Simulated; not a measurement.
# Os2B4Ni, PBEsol: a self-consistent calculation at fixed positions

Program: an electronic-structure code (development build), plane waves with its own PAW datasets. The cell is a crystal's, with a point defect. It was generated, and needn't be a real material.

## Input

Lengths are in Å, energies in eV and positions fractional. Keys for the starting density, mixing and convergence are left out.

```yaml
crystal:
  lattice:
    - [5.09673, 0.143484, -0.000833]
    - [0.087977, 3.013159, 0.066093]
    - [-0.000729, 0.094261, 4.31432]
  atoms:
    - { symbol: Os, position: [0.267609, 0.225705, 0.148695], spin: 2, spin_axis: [-0.67959, 0.66104, 0.31809] }
    - { symbol: Os, position: [0.748517, 0.714576, 0.860833], spin: 2, spin_axis: [0.13922, -0.98307, -0.11914] }
    - { symbol: B, position: [0.061244, 0.239388, 0.665672] }
    - { symbol: B, position: [0.43476, 0.267401, 0.624852] }
    - { symbol: B, position: [0.564871, 0.753465, 0.384118] }
    - { symbol: B, position: [0.942765, 0.756369, 0.35835] }
    - { symbol: Ni, position: [0.247428, 0.785858, 0.715642], spin: 2, spin_axis: [-0.94601, 0.28534, 0.15376] }
kpoints:
  mp_grid: { grid: [4, 6, 4], shift: [0.5, 0.0, 0.5] }
magnetization:
  noncollinear: true
  spin_orbit: false
scf:
  occupations: { method: fermi_dirac }
hamiltonian:
  pseudopotentials: { kind: paw }
  xc: pbesol
basis:
  ecutwfc: 420
```

## Result

- Free energy: -28914.5153 eV per cell, -4130.6450 eV per atom (its zero depends on the PAW datasets)
- Energy extrapolated to zero smearing: -28914.4773 eV per cell
- Valence electrons: 62
- k-points at the start of the run: 96
- Spin: spinor wavefunctions, with every site's spin moment under 0.01 μB

Electrons near each atom are the smooth valence density's integral over a sphere (radii in Å: Os 1.40, B 1.15, Ni 1.38). The spheres may overlap, only waves up to 11 Å⁻¹ are summed, and the values aren't ionic charges.

| Atom | Electrons |
|---|---|
| Os 1 | 15.16 |
| Os 2 | 14.97 |
| B 3 | 3.84 |
| B 4 | 3.64 |
| B 5 | 3.06 |
| B 6 | 2.83 |
| Ni 7 | 19.82 |

Long-wave Fourier components of the smooth valence density, as its integral over the cell times exp(-iG·r), in electrons:

| h k l | d, Å | Re | Im |
|---|---|---|---|
| 1 0 0 | 5.090 | -1.23 | -16.1 |
| 0 0 1 | 4.311 | 6.24 | 15.0 |
| 1 0 -1 | 3.293 | -0.42 | 2.35 |
| 1 0 1 | 3.286 | -0.16 | 4.59 |
| 0 1 0 | 3.007 | 2.51 | 13.0 |
| 1 1 0 | 2.657 | -4.50 | -4.82 |
| 2 0 0 | 2.545 | -24.5 | 1.06 |
| 1 -1 0 | 2.527 | 3.96 | -6.46 |
| 0 1 1 | 2.519 | -21.2 | -1.93 |
| 0 1 -1 | 2.417 | 18.7 | -2.93 |
| 1 1 1 | 2.301 | -6.05 | 10.8 |
| 1 1 -1 | 2.225 | -12.6 | -11.8 |
| 1 -1 -1 | 2.217 | 6.63 | 9.58 |
| 2 0 -1 | 2.194 | -7.62 | 11.6 |

This state isn't known to be the ground state.
